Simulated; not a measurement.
# Pt3Zn, a composed functional: a self-consistent calculation at fixed positions

Program: an electronic-structure code (development build), plane waves with its own PAW datasets. The cell is strained, with displaced atoms. It was generated, and needn't be a real material.

## Input

Lengths are in Å, energies in eV and positions fractional. Keys for the starting density, mixing and convergence are left out.

```yaml
crystal:
  lattice:
    - [4.018551, 0.020789, 0.007946]
    - [0.020789, 4.035706, -0.031283]
    - [0.007946, -0.031283, 4.031573]
  atoms:
    - { symbol: Pt, position: [0.992752, 0.467279, 0.513888] }
    - { symbol: Pt, position: [0.521283, 0.997676, 0.505365] }
    - { symbol: Pt, position: [0.497661, 0.48867, 0.975921] }
    - { symbol: Zn, position: [0.015164, 0.014853, 0.019147] }
kpoints:
  mp_grid: { grid: [5, 5, 5], shift: [0.5, 0.0, 0.5] }
magnetization:
  spin_polarized: false
scf:
  occupations: { method: fermi_dirac }
  lower_state_search: "off"
hamiltonian:
  pseudopotentials: { kind: paw }
  xc: { exchange: rpbe, correlation: lda }
basis:
  ecutwfc: 420
```

## Result

- Free energy: -41242.9234 eV per cell, -10310.7309 eV per atom (its zero depends on the PAW datasets)
- Energy extrapolated to zero smearing: -41242.8603 eV per cell
- Valence electrons: 66
- k-points at the start of the run: 63
- Spin: not polarised

Electrons near each atom are the smooth valence density's integral over a sphere (radii in Å: Pt 1.40, Zn 1.40). The spheres may overlap, only waves up to 11 Å⁻¹ are summed, and the values aren't ionic charges.

| Atom | Electrons |
|---|---|
| Pt 1 | 16.98 |
| Pt 2 | 16.92 |
| Pt 3 | 16.94 |
| Zn 4 | 11.20 |

Long-wave Fourier components of the smooth valence density, as its integral over the cell times exp(-iG·r), in electrons:

| h k l | d, Å | Re | Im |
|---|---|---|---|
| 0 1 0 | 4.035 | -3.56 | -4.43 |
| 0 0 1 | 4.031 | -3.98 | 2.49 |
| 1 0 0 | 4.018 | -3.74 | 1.29 |
| 0 1 -1 | 2.874 | -2.63 | 3.57 |
| 1 1 0 | 2.862 | -1.99 | -2.01 |
| 1 0 1 | 2.852 | -2.37 | -4.78 |
| 1 0 -1 | 2.840 | -2.03 | -0.79 |
| 1 -1 0 | 2.833 | -1.92 | 2.58 |
| 0 1 1 | 2.830 | -2.15 | -2.60 |
| 1 1 -1 | 2.343 | 31.2 | 0.99 |
| 1 -1 1 | 2.333 | 31.1 | -3.57 |
| 1 1 1 | 2.325 | 30.7 | -0.19 |
| 1 -1 -1 | 2.303 | 30.8 | -2.30 |
| 0 2 0 | 2.018 | 25.3 | 2.50 |

This state isn't known to be the ground state.
